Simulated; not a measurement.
# Ga2Rh6La2, r2SCAN: a self-consistent calculation at fixed positions

Program: an electronic-structure code (development build), plane waves with its own PAW datasets. The cell is a known structure type with other elements put in, at an estimated volume. It was generated, and needn't be a real material.

## Input

Lengths are in Å, energies in eV and positions fractional. Keys for the starting density, mixing and convergence are left out.

```yaml
crystal:
  lattice:
    - [2.95168911, 1.70416148, 4.7687971]
    - [-2.95168911, 1.70416148, 4.7687971]
    - [0.0, -3.40831199, 4.7687971]
  atoms:
    - { symbol: Ga, position: [0.0, 0.0, 0.0] }
    - { symbol: Ga, position: [0.5, 0.5, 0.5] }
    - { symbol: Rh, position: [0.8048, 0.6952, 0.25] }
    - { symbol: Rh, position: [0.25, 0.8048, 0.6952] }
    - { symbol: Rh, position: [0.6952, 0.25, 0.8048] }
    - { symbol: Rh, position: [0.1952, 0.3048, 0.75] }
    - { symbol: Rh, position: [0.75, 0.1952, 0.3048] }
    - { symbol: Rh, position: [0.3048, 0.75, 0.1952] }
    - { symbol: La, position: [0.25, 0.25, 0.25] }
    - { symbol: La, position: [0.75, 0.75, 0.75] }
kpoints:
  mp_grid: { grid: [4, 4, 4], shift: [0.0, 0.0, 0.0] }
magnetization:
  spin_polarized: false
scf:
  occupations: { method: cold, width: 0.2964 }
  lower_state_search: "off"
hamiltonian:
  pseudopotentials: { kind: paw }
  xc: r2scan
basis:
  ecutwfc: 500
```

## Result

- Free energy: -58596.1278 eV per cell, -5859.6128 eV per atom (its zero depends on the PAW datasets)
- Energy extrapolated to zero smearing: -58596.1501 eV per cell
- Valence electrons: 150
- k-points at the start of the run: 13
- Spin: not polarised

Electrons near each atom are the smooth valence density's integral over a sphere (radii in Å: Ga 1.40, Rh 1.40, La 1.40). The spheres may overlap, only waves up to 11 Å⁻¹ are summed, and the values aren't ionic charges.

| Atom | Electrons |
|---|---|
| Ga 1 | 15.09 |
| Ga 2 | 15.09 |
| Rh 3 | 17.04 |
| Rh 4 | 17.04 |
| Rh 5 | 17.04 |
| Rh 6 | 17.04 |
| Rh 7 | 17.04 |
| Rh 8 | 17.04 |
| La 9 | 8.60 |
| La 10 | 8.60 |

Long-wave Fourier components of the smooth valence density, as its integral over the cell times exp(-iG·r), in electrons:

| h k l | d, Å | Re | Im |
|---|---|---|---|
| 1 0 1 | 4.159 | 32.0 | 0.00 |
| 0 1 1 | 4.159 | 32.0 | 0.00 |
| 1 1 0 | 4.159 | 32.0 | 0.00 |
| 0 1 -1 | 2.952 | 2.17 | 0.00 |
| 1 0 -1 | 2.952 | 2.17 | 0.00 |
| 1 -1 0 | 2.952 | 2.17 | 0.00 |
| 1 1 2 | 2.931 | 6.98 | 0.00 |
| 2 1 1 | 2.931 | 6.98 | 0.00 |
| 1 2 1 | 2.931 | 6.98 | 0.00 |
| 0 1 2 | 2.510 | 23.8 | 0.00 |
| 1 0 2 | 2.510 | -23.8 | 0.00 |
| 0 2 1 | 2.510 | -23.8 | 0.00 |
| 1 2 0 | 2.510 | 23.8 | 0.00 |
| 2 0 1 | 2.510 | 23.8 | 0.00 |

This state isn't known to be the ground state.
